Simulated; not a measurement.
# InOs, revPBE +U: a self-consistent calculation at fixed positions

Program: an electronic-structure code (development build), plane waves with its own PAW datasets. The cell is a known structure type with other elements put in, at an estimated volume. It was generated, and needn't be a real material.

## Input

Lengths are in Å, energies in eV and positions fractional. Keys for the starting density, mixing and convergence are left out.

```yaml
crystal:
  lattice:
    - [0.0, 2.95749993, 2.95749993]
    - [2.95749993, 0.0, 2.95749993]
    - [2.95749993, 2.95749993, 0.0]
  atoms:
    - { symbol: In, position: [0.0, 0.0, 0.0] }
    - { symbol: Os, position: [0.25, 0.25, 0.25] }
kpoints:
  mp_grid: { grid: [5, 5, 5], shift: [0.0, 0.0, 0.0] }
magnetization:
  spin_polarized: false
scf:
  occupations: { method: gaussian, width: 0.0506 }
  lower_state_search: "off"
hamiltonian:
  pseudopotentials: { kind: paw }
  xc: revpbe
  hubbard:
    projectors: all-electron-ortho-atomic
    sites: [{ species: Os, l: d, u: 1.9, j: 0.5 }]
basis:
  ecutwfc: 420
```

## Result

- Free energy: -16992.0220 eV per cell, -8496.0110 eV per atom (its zero depends on the PAW datasets)
- Energy extrapolated to zero smearing: -16992.0140 eV per cell
- Valence electrons: 29
- k-points at the start of the run: 10
- Spin: not polarised

Electrons near each atom are the smooth valence density's integral over a sphere (radii in Å: In 1.40, Os 1.40). The spheres may overlap, only waves up to 11 Å⁻¹ are summed, and the values aren't ionic charges.

| Atom | Electrons |
|---|---|
| In 1 | 11.82 |
| Os 2 | 14.78 |

Eigenvalues of the Hubbard occupation matrices (for one spin):

- Os 2 5d: 0.69 0.69 0.69 0.80 0.80

Long-wave Fourier components of the smooth valence density, as its integral over the cell times exp(-iG·r), in electrons:

| h k l | d, Å | Re | Im |
|---|---|---|---|
| 0 0 1 | 3.415 | 8.37 | -10.2 |
| 0 1 0 | 3.415 | 8.37 | -10.2 |
| 1 0 0 | 3.415 | 8.37 | -10.2 |
| 1 1 1 | 3.415 | 8.37 | 10.2 |
| 0 1 1 | 2.958 | -1.55 | 0.00 |
| 1 0 1 | 2.958 | -1.55 | 0.00 |
| 1 1 0 | 2.958 | -1.55 | 0.00 |
| 0 1 -1 | 2.091 | 10.7 | 0.00 |
| 1 0 -1 | 2.091 | 10.7 | 0.00 |
| 1 1 2 | 2.091 | 10.7 | 0.00 |
| 1 -1 0 | 2.091 | 10.7 | 0.00 |
| 1 2 1 | 2.091 | 10.7 | 0.00 |
| 2 1 1 | 2.091 | 10.7 | 0.00 |
| 0 1 2 | 1.783 | 3.89 | 4.08 |

This state isn't known to be the ground state.
